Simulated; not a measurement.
# BeAlO2, r2SCAN: a self-consistent calculation at fixed positions

Program: an electronic-structure code (development build), plane waves with its own PAW datasets. The cell is a known structure type with other elements put in, then strained and with its atoms displaced. It was generated, and needn't be a real material.

## Input

Lengths are in Å, energies in eV and positions fractional. Keys for the starting density, mixing and convergence are left out.

```yaml
crystal:
  lattice:
    - [1.292431, 2.169388, 0.069151]
    - [-1.252959, 2.146599, 0.034808]
    - [0.050228, -1.327884, 4.779989]
  atoms:
    - { symbol: Be, position: [0.023857, 0.972599, 0.012633] }
    - { symbol: Al, position: [0.49204, 0.508435, 0.522965] }
    - { symbol: O, position: [0.191028, 0.220384, 0.684487] }
    - { symbol: O, position: [0.789768, 0.776382, 0.307616] }
kpoints:
  mp_grid: { grid: [8, 8, 4], shift: [0.5, 0.5, 0.5] }
magnetization:
  spin_polarized: false
scf:
  occupations: { method: fermi_dirac }
  lower_state_search: "off"
hamiltonian:
  pseudopotentials: { kind: paw }
  xc: r2scan
basis:
  ecutwfc: 500
```

## Result

- Free energy: -1769.9071 eV per cell, -442.4768 eV per atom (its zero depends on the PAW datasets)
- Energy extrapolated to zero smearing: -1769.8841 eV per cell
- Valence electrons: 17
- k-points at the start of the run: 128
- Spin: not polarised

Electrons near each atom are the smooth valence density's integral over a sphere (radii in Å: Be 1.31, Al 1.40, O 0.95). The spheres may overlap, only waves up to 11 Å⁻¹ are summed, and the values aren't ionic charges.

| Atom | Electrons |
|---|---|
| Be 1 | 2.11 |
| Al 2 | 7.41 |
| O 3 | 6.24 |
| O 4 | 6.09 |

Long-wave Fourier components of the smooth valence density, as its integral over the cell times exp(-iG·r), in electrons:

| h k l | d, Å | Re | Im |
|---|---|---|---|
| 0 0 1 | 4.809 | -4.43 | 0.02 |
| 0 0 2 | 2.405 | -5.00 | -0.36 |
| 1 0 0 | 2.198 | 2.16 | 0.09 |
| 0 1 0 | 2.151 | 1.25 | -0.03 |
| 1 1 -1 | 2.118 | -0.62 | 0.02 |
| 1 1 0 | 2.093 | -5.86 | -0.44 |
| 1 0 -1 | 2.084 | -6.70 | -0.21 |
| 0 1 -1 | 2.082 | -6.53 | 0.12 |
| 1 0 1 | 1.923 | 4.39 | 0.44 |
| 0 1 1 | 1.864 | 4.65 | 0.21 |
| 1 1 -2 | 1.814 | 5.08 | 0.05 |
| 1 1 1 | 1.767 | 4.17 | 0.34 |
| 0 1 -2 | 1.736 | 3.00 | -0.06 |
| 1 0 -2 | 1.716 | 2.36 | 0.12 |

This state isn't known to be the ground state.
